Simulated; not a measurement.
# Ge2Cl6, a composed functional: a self-consistent calculation at fixed positions

Program: an electronic-structure code (development build), plane waves with its own PAW datasets. The cell is a known structure type with other elements put in, then strained and with its atoms displaced. It was generated, and needn't be a real material.

## Input

Lengths are in Å, energies in eV and positions fractional. Keys for the starting density, mixing and convergence are left out.

```yaml
crystal:
  lattice:
    - [6.752999, -0.195442, 0.023753]
    - [-3.545758, 5.71971, -0.292641]
    - [0.025545, -0.348646, 6.678301]
  atoms:
    - { symbol: Ge, position: [0.328385, 0.666777, 0.239209] }
    - { symbol: Ge, position: [0.669866, 0.339001, 0.742361] }
    - { symbol: Cl, position: [0.323567, 0.018496, 0.238758] }
    - { symbol: Cl, position: [0.303298, 0.312502, 0.76212] }
    - { symbol: Cl, position: [0.995196, 0.331576, 0.27002] }
    - { symbol: Cl, position: [0.683864, 0.006877, 0.719784] }
    - { symbol: Cl, position: [0.670784, 0.663565, 0.26041] }
    - { symbol: Cl, position: [0.003178, 0.681731, 0.738649] }
kpoints:
  mp_grid: { grid: [3, 3, 3], shift: [0.0, 0.0, 0.5] }
magnetization:
  spin_polarized: false
scf:
  occupations: { method: fermi_dirac }
  lower_state_search: "off"
hamiltonian:
  pseudopotentials: { kind: paw }
  xc: { exchange: { slater: 0.25, rpbe: 0.75 }, correlation: pbesol }
basis:
  ecutwfc: 420
```

## Result

- Free energy: -14987.4165 eV per cell, -1873.4271 eV per atom (its zero depends on the PAW datasets)
- Energy extrapolated to zero smearing: -14987.2890 eV per cell
- Valence electrons: 70
- k-points at the start of the run: 14
- Spin: not polarised

Electrons near each atom are the smooth valence density's integral over a sphere (radii in Å: Ge 1.40, Cl 1.28). The spheres may overlap, only waves up to 11 Å⁻¹ are summed, and the values aren't ionic charges.

| Atom | Electrons |
|---|---|
| Ge 1 | 12.74 |
| Ge 2 | 12.77 |
| Cl 3 | 6.11 |
| Cl 4 | 6.10 |
| Cl 5 | 6.19 |
| Cl 6 | 6.13 |
| Cl 7 | 6.12 |
| Cl 8 | 6.18 |

Long-wave Fourier components of the smooth valence density, as its integral over the cell times exp(-iG·r), in electrons:

| h k l | d, Å | Re | Im |
|---|---|---|---|
| 0 0 1 | 6.653 | -1.59 | -0.09 |
| 1 -1 0 | 5.931 | -10.7 | -0.76 |
| 1 0 0 | 5.632 | -9.56 | -0.32 |
| 0 1 0 | 5.593 | -11.2 | -0.87 |
| 1 -1 1 | 4.556 | 19.3 | 0.09 |
| 0 1 -1 | 4.513 | -19.3 | 0.12 |
| 1 0 -1 | 4.406 | 18.4 | -3.92 |
| 1 -1 -1 | 4.308 | -17.6 | -0.61 |
| 1 0 1 | 4.199 | -19.8 | -2.05 |
| 0 1 1 | 4.082 | 18.3 | 1.29 |
| 2 -1 0 | 3.372 | 7.81 | -0.06 |
| 1 -2 0 | 3.347 | 8.66 | 0.27 |
| 0 0 2 | 3.326 | -43.2 | -2.84 |
| 1 1 0 | 3.185 | 8.06 | -0.49 |

This state isn't known to be the ground state.
